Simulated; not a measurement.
# LuO6RuCd2, a composed functional: a self-consistent calculation at fixed positions

Program: an electronic-structure code (development build), plane waves with its own PAW datasets. The cell is a known structure type with other elements put in, at an estimated volume. It was generated, and needn't be a real material.

## Input

Lengths are in Å, energies in eV and positions fractional. Keys for the starting density, mixing and convergence are left out.

```yaml
crystal:
  lattice:
    - [0.0, 3.89489, 3.89489]
    - [3.89489, 0.0, 3.89489]
    - [3.89489, 3.89489, 0.0]
  atoms:
    - { symbol: Lu, position: [0.0, 0.0, 0.0] }
    - { symbol: O, position: [0.7369, 0.2631, 0.2631] }
    - { symbol: O, position: [0.2631, 0.7369, 0.2631] }
    - { symbol: O, position: [0.2631, 0.7369, 0.7369] }
    - { symbol: O, position: [0.7369, 0.2631, 0.7369] }
    - { symbol: O, position: [0.2631, 0.2631, 0.7369] }
    - { symbol: O, position: [0.7369, 0.7369, 0.2631] }
    - { symbol: Ru, position: [0.5, 0.5, 0.5] }
    - { symbol: Cd, position: [0.25, 0.25, 0.25] }
    - { symbol: Cd, position: [0.75, 0.75, 0.75] }
kpoints:
  mp_grid: { grid: [2, 2, 2], shift: [0, 0, 0] }
magnetization:
  spin_polarized: false
scf:
  occupations: { method: gaussian, width: 0.118 }
hamiltonian:
  pseudopotentials: { kind: paw }
  xc:
    exchange: pbe
    correlation: pbe
    exx: { coeff: 0.238, omega: 0.105 }
basis:
  ecutwfc: 420
```

## Result

The hybrid ran on the mesh above. Its free energy and density were then corrected to a 4×4×4 mesh, by adding the change that a PBE run showed between the two meshes.

- Free energy: -40528.5431 eV per cell, -4052.8543 eV per atom (its zero depends on the PAW datasets)
- Valence electrons: 117
- k-points at the start of the run: 3
- Spin: not polarised

Electrons near each atom are the smooth valence density's integral over a sphere (radii in Å: Lu 1.40, O 0.95, Ru 1.40, Cd 1.40). The spheres may overlap, only waves up to 11 Å⁻¹ are summed, and the values aren't ionic charges.

| Atom | Electrons |
|---|---|
| Lu 1 | 23.86 |
| O 2 | 5.79 |
| O 3 | 5.79 |
| O 4 | 5.79 |
| O 5 | 5.79 |
| O 6 | 5.79 |
| O 7 | 5.79 |
| Ru 8 | 17.05 |
| Cd 9 | 18.34 |
| Cd 10 | 18.34 |

Long-wave Fourier components of the smooth valence density, as its integral over the cell times exp(-iG·r), in electrons:

| h k l | d, Å | Re | Im |
|---|---|---|---|
| 0 1 0 | 4.497 | 5.81 | 0.00 |
| 1 0 0 | 4.497 | 5.81 | 0.00 |
| 0 0 1 | 4.497 | 5.81 | 0.00 |
| 1 1 1 | 4.497 | 5.81 | 0.00 |
| 1 1 0 | 3.895 | 10.5 | 0.00 |
| 0 1 1 | 3.895 | 10.5 | 0.00 |
| 1 0 1 | 3.895 | 10.5 | 0.00 |
| 0 1 -1 | 2.754 | 42.0 | 0.00 |
| 1 0 -1 | 2.754 | 42.0 | 0.00 |
| 1 2 1 | 2.754 | 42.0 | 0.00 |
| 1 -1 0 | 2.754 | 42.0 | 0.00 |
| 2 1 1 | 2.754 | 42.0 | 0.00 |
| 1 1 2 | 2.754 | 42.0 | 0.00 |
| 0 2 1 | 2.349 | 7.97 | 0.00 |

This state isn't known to be the ground state.
